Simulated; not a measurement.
# Mo6Si2Te6, PBE +U: a self-consistent calculation at fixed positions

Program: an electronic-structure code (development build), plane waves with its own PAW datasets. The cell is a known structure type with other elements put in, at an estimated volume. It was generated, and needn't be a real material.

## Input

Lengths are in Å, energies in eV and positions fractional. Keys for the starting density, mixing and convergence are left out.

```yaml
crystal:
  lattice:
    - [9.144837, 0.0, 0.0]
    - [-4.572419, 7.919664, 0.0]
    - [0.0, 0.0, 4.445353]
  atoms:
    - { symbol: Mo, position: [0.176, 0.138, 0.25] }
    - { symbol: Mo, position: [0.038, 0.176, 0.75] }
    - { symbol: Mo, position: [0.862, 0.038, 0.25] }
    - { symbol: Mo, position: [0.824, 0.862, 0.75] }
    - { symbol: Mo, position: [0.962, 0.824, 0.25] }
    - { symbol: Mo, position: [0.138, 0.962, 0.75] }
    - { symbol: Si, position: [0.6667, 0.3333, 0.25] }
    - { symbol: Si, position: [0.3334, 0.6667, 0.75] }
    - { symbol: Te, position: [0.068, 0.369, 0.25] }
    - { symbol: Te, position: [0.699, 0.068, 0.75] }
    - { symbol: Te, position: [0.631, 0.699, 0.25] }
    - { symbol: Te, position: [0.932, 0.631, 0.75] }
    - { symbol: Te, position: [0.301, 0.932, 0.25] }
    - { symbol: Te, position: [0.369, 0.301, 0.75] }
kpoints:
  mp_grid: { grid: [3, 3, 4], shift: [0.0, 0.0, 0.5] }
magnetization:
  spin_polarized: false
scf:
  occupations: { method: fermi_dirac, width: 0.0106 }
  lower_state_search: "off"
hamiltonian:
  pseudopotentials: { kind: paw }
  xc: pbe
  hubbard:
    projectors: all-electron-ortho-atomic
    sites: [{ species: Mo, l: d, u_eff: 1.31 }]
basis:
  ecutwfc: 420
```

## Result

- Free energy: -72873.8276 eV per cell, -5205.2734 eV per atom (its zero depends on the PAW datasets)
- Energy extrapolated to zero smearing: -72873.8244 eV per cell
- Valence electrons: 188
- k-points at the start of the run: 10
- Spin: not polarised

Electrons near each atom are the smooth valence density's integral over a sphere (radii in Å: Mo 1.40, Si 1.40, Te 1.40). The spheres may overlap, only waves up to 11 Å⁻¹ are summed, and the values aren't ionic charges.

| Atom | Electrons |
|---|---|
| Mo 1 | 13.26 |
| Mo 2 | 13.26 |
| Mo 3 | 13.26 |
| Mo 4 | 13.26 |
| Mo 5 | 13.26 |
| Mo 6 | 13.26 |
| Si 7 | 2.56 |
| Si 8 | 2.56 |
| Te 9 | 14.28 |
| Te 10 | 14.28 |
| Te 11 | 14.28 |
| Te 12 | 14.28 |
| Te 13 | 14.28 |
| Te 14 | 14.28 |

Eigenvalues of the Hubbard occupation matrices (for one spin):

- Mo 1 4d: 0.44 0.46 0.57 0.62 0.64
- Mo 2 4d: 0.44 0.46 0.57 0.62 0.64
- Mo 3 4d: 0.44 0.46 0.57 0.62 0.64
- Mo 4 4d: 0.44 0.46 0.57 0.62 0.64
- Mo 5 4d: 0.44 0.46 0.57 0.62 0.64
- Mo 6 4d: 0.44 0.46 0.57 0.62 0.64

Long-wave Fourier components of the smooth valence density, as its integral over the cell times exp(-iG·r), in electrons:

| h k l | d, Å | Re | Im |
|---|---|---|---|
| 0 1 0 | 7.920 | 46.9 | 0.00 |
| 1 -1 0 | 7.920 | 46.9 | 0.00 |
| 1 0 0 | 7.920 | 46.9 | 0.00 |
| 1 -2 0 | 4.572 | -13.9 | 0.00 |
| 1 1 0 | 4.572 | -13.9 | 0.00 |
| 2 -1 0 | 4.572 | -13.9 | 0.00 |
| 0 2 0 | 3.960 | -4.05 | 0.00 |
| 2 -2 0 | 3.960 | -4.04 | 0.00 |
| 2 0 0 | 3.960 | -4.04 | 0.00 |
| 0 1 1 | 3.876 | 9.36 | 0.00 |
| 0 1 -1 | 3.876 | -9.36 | 0.00 |
| 1 -1 1 | 3.876 | 9.36 | 0.00 |
| 1 -1 -1 | 3.876 | -9.36 | 0.00 |
| 1 0 1 | 3.876 | -9.36 | 0.00 |

This state isn't known to be the ground state.
